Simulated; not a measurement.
# MoNi4, r2SCAN: a self-consistent calculation at fixed positions

Program: an electronic-structure code (development build), plane waves with its own PAW datasets. The cell matches entry 1523776 of the Crystallography Open Database, at 0.998 times its volume per atom.

## Input

Lengths are in Å, energies in eV and positions fractional. Keys for the starting density, mixing and convergence are left out.

```yaml
crystal:
  lattice:
    - [0.0, 0.0, 3.562002]
    - [2.858397, -2.858397, 1.781001]
    - [2.858397, 2.858397, -1.781001]
  atoms:
    - { symbol: Mo, position: [0.0, 0.0, 0.0] }
    - { symbol: Ni, position: [0.4, 0.8, 0.6] }
    - { symbol: Ni, position: [0.2, 0.4, 0.8] }
    - { symbol: Ni, position: [0.6, 0.2, 0.4] }
    - { symbol: Ni, position: [0.8, 0.6, 0.2] }
kpoints:
  mp_grid: { grid: [6, 5, 5], shift: [0.0, 0.5, 0.5] }
magnetization:
  spin_polarized: false
scf:
  occupations: { method: fermi_dirac }
  lower_state_search: "off"
hamiltonian:
  pseudopotentials: { kind: paw }
  xc: r2scan
basis:
  ecutwfc: 500
```

## Result

- Free energy: -28349.0061 eV per cell, -5669.8012 eV per atom (its zero depends on the PAW datasets)
- Energy extrapolated to zero smearing: -28348.9256 eV per cell
- Valence electrons: 86
- k-points at the start of the run: 76
- Spin: not polarised

Electrons near each atom are the smooth valence density's integral over a sphere (radii in Å: Mo 1.40, Ni 1.38). The spheres may overlap, only waves up to 11 Å⁻¹ are summed, and the values aren't ionic charges.

| Atom | Electrons |
|---|---|
| Mo 1 | 12.88 |
| Ni 2 | 18.05 |
| Ni 3 | 18.05 |
| Ni 4 | 18.05 |
| Ni 5 | 18.05 |

Long-wave Fourier components of the smooth valence density, as its integral over the cell times exp(-iG·r), in electrons:

| h k l | d, Å | Re | Im |
|---|---|---|---|
| 0 0 1 | 4.042 | -5.43 | 0.00 |
| 0 1 0 | 4.042 | -5.43 | 0.00 |
| 1 0 0 | 3.023 | -5.98 | 0.00 |
| 1 0 -1 | 3.023 | -5.98 | 0.00 |
| 1 1 0 | 3.023 | -5.98 | 0.00 |
| 1 1 -1 | 3.023 | -5.98 | 0.00 |
| 0 1 -1 | 2.858 | -6.08 | 0.00 |
| 0 1 1 | 2.858 | -6.08 | 0.00 |
| 1 0 1 | 2.077 | 47.7 | 0.00 |
| 1 0 -2 | 2.077 | -6.19 | 0.00 |
| 1 1 -2 | 2.077 | 47.7 | 0.00 |
| 1 2 -1 | 2.077 | -6.19 | 0.00 |
| 1 -1 0 | 2.077 | -6.19 | 0.00 |
| 1 1 1 | 2.077 | -6.19 | 0.00 |

This state isn't known to be the ground state.
